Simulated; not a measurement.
# Si2Y, a composed functional: a self-consistent calculation at fixed positions

Program: an electronic-structure code (development build), plane waves with its own PAW datasets. The cell is a known structure type with other elements put in, then strained and with its atoms displaced. It was generated, and needn't be a real material.

## Input

Lengths are in Å, energies in eV and positions fractional. Keys for the starting density, mixing and convergence are left out.

```yaml
crystal:
  lattice:
    - [1.932145, 3.382787, 0.000107]
    - [-1.952748, 3.394682, 0.018881]
    - [-0.019881, 0.011609, 4.133131]
  atoms:
    - { symbol: Si, position: [0.338422, 0.341801, 0.505897] }
    - { symbol: Si, position: [0.649235, 0.672578, 0.510581] }
    - { symbol: "Y", position: [0.014979, 0.987221, 0.990524] }
kpoints:
  mp_grid: { grid: [5, 5, 4], shift: [0.5, 0.5, 0.0] }
magnetization:
  spin_polarized: false
scf:
  occupations: { method: gaussian, width: 0.0406 }
  lower_state_search: "off"
hamiltonian:
  pseudopotentials: { kind: paw }
  xc: { exchange: { slater: 0.12, rpw86: 0.88 }, correlation: lyp }
basis:
  ecutwfc: 420
```

## Result

- Free energy: -5148.4190 eV per cell, -1716.1397 eV per atom (its zero depends on the PAW datasets)
- Energy extrapolated to zero smearing: -5148.4181 eV per cell
- Valence electrons: 19
- k-points at the start of the run: 51
- Spin: not polarised

Electrons near each atom are the smooth valence density's integral over a sphere (radii in Å: Si 1.40, Y 1.40). The spheres may overlap, only waves up to 11 Å⁻¹ are summed, and the values aren't ionic charges.

| Atom | Electrons |
|---|---|
| Si 1 | 3.90 |
| Si 2 | 3.90 |
| Y 3 | 9.00 |

Long-wave Fourier components of the smooth valence density, as its integral over the cell times exp(-iG·r), in electrons:

| h k l | d, Å | Re | Im |
|---|---|---|---|
| 0 0 1 | 4.133 | 2.89 | 0.66 |
| 1 1 0 | 3.389 | 4.69 | -0.08 |
| 0 1 0 | 3.379 | 4.43 | 0.56 |
| 1 0 0 | 3.361 | 4.22 | -0.64 |
| 0 1 1 | 2.630 | 5.13 | 0.55 |
| 1 1 1 | 2.628 | 5.07 | 0.17 |
| 1 0 -1 | 2.615 | 5.20 | -0.60 |
| 1 1 -1 | 2.613 | 4.96 | -0.30 |
| 0 1 -1 | 2.602 | 5.10 | 0.09 |
| 1 0 1 | 2.601 | 5.15 | -0.16 |
| 0 0 2 | 2.067 | 3.14 | 0.32 |
| 1 2 0 | 1.958 | 2.73 | 0.18 |
| 2 1 0 | 1.948 | 2.64 | -0.28 |
| 1 -1 0 | 1.942 | 2.59 | -0.45 |

This state isn't known to be the ground state.
